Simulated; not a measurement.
# SnRb2I5Pd, r2SCAN: a self-consistent calculation at fixed positions

Program: an electronic-structure code (development build), plane waves with its own PAW datasets. The cell is a crystal's, with a point defect. It was generated, and needn't be a real material.

## Input

Lengths are in Å, energies in eV and positions fractional. Keys for the starting density, mixing and convergence are left out.

```yaml
crystal:
  lattice:
    - [-0.110481, 5.745748, 5.239475]
    - [6.066674, -0.306089, 5.435083]
    - [5.677525, 5.552206, 0.08306]
  atoms:
    - { symbol: Sn, position: [0.98461, 0.026532, 0.971224] }
    - { symbol: Rb, position: [0.224203, 0.250956, 0.264037] }
    - { symbol: Rb, position: [0.703402, 0.75638, 0.774305] }
    - { symbol: I, position: [0.756539, 0.288977, 0.192564] }
    - { symbol: I, position: [0.276249, 0.741729, 0.25685] }
    - { symbol: I, position: [0.236435, 0.730774, 0.791554] }
    - { symbol: I, position: [0.731611, 0.244553, 0.748735] }
    - { symbol: I, position: [0.247555, 0.249065, 0.801329] }
    - { symbol: Pd, position: [0.741887, 0.740852, 0.285683] }
kpoints:
  mp_grid: { grid: [3, 3, 3], shift: [0.0, 0.0, 0.5] }
magnetization:
  spin_polarized: false
scf:
  occupations: { method: fermi_dirac }
  lower_state_search: "off"
hamiltonian:
  pseudopotentials: { kind: paw }
  xc: r2scan
total_charge: 1
basis:
  ecutwfc: 500
```

## Result

- Free energy: -57231.0839 eV per cell, -6359.0093 eV per atom (its zero depends on the PAW datasets)
- Energy extrapolated to zero smearing: -57231.0255 eV per cell
- Valence electrons: 134
- k-points at the start of the run: 14
- Spin: not polarised

Electrons near each atom are the smooth valence density's integral over a sphere (radii in Å: Sn 1.40, Rb 1.40, I 1.40, Pd 1.40). The spheres may overlap, only waves up to 11 Å⁻¹ are summed, and the values aren't ionic charges.

| Atom | Electrons |
|---|---|
| Sn 1 | 12.11 |
| Rb 2 | 7.43 |
| Rb 3 | 7.43 |
| I 4 | 15.07 |
| I 5 | 15.02 |
| I 6 | 15.03 |
| I 7 | 15.07 |
| I 8 | 15.11 |
| Pd 9 | 16.88 |

Long-wave Fourier components of the smooth valence density, as its integral over the cell times exp(-iG·r), in electrons:

| h k l | d, Å | Re | Im |
|---|---|---|---|
| 0 1 0 | 6.856 | 5.67 | -0.49 |
| 1 0 0 | 6.538 | 8.18 | 2.22 |
| 1 1 1 | 6.414 | 6.87 | 2.95 |
| 0 0 1 | 6.287 | 21.7 | 0.81 |
| 0 1 1 | 5.906 | 27.6 | -3.89 |
| 1 0 1 | 5.786 | 26.1 | -2.11 |
| 1 1 0 | 5.290 | 24.1 | -5.97 |
| 1 -1 0 | 4.319 | -2.72 | 5.22 |
| 1 2 1 | 4.039 | -5.11 | 7.02 |
| 1 1 2 | 3.969 | -3.70 | -10.3 |
| 0 1 -1 | 3.938 | -7.87 | -13.9 |
| 2 1 1 | 3.871 | -4.81 | 11.1 |
| 1 0 -1 | 3.849 | -3.44 | -4.39 |
| 0 2 1 | 3.661 | 7.98 | 0.74 |

This state isn't known to be the ground state.
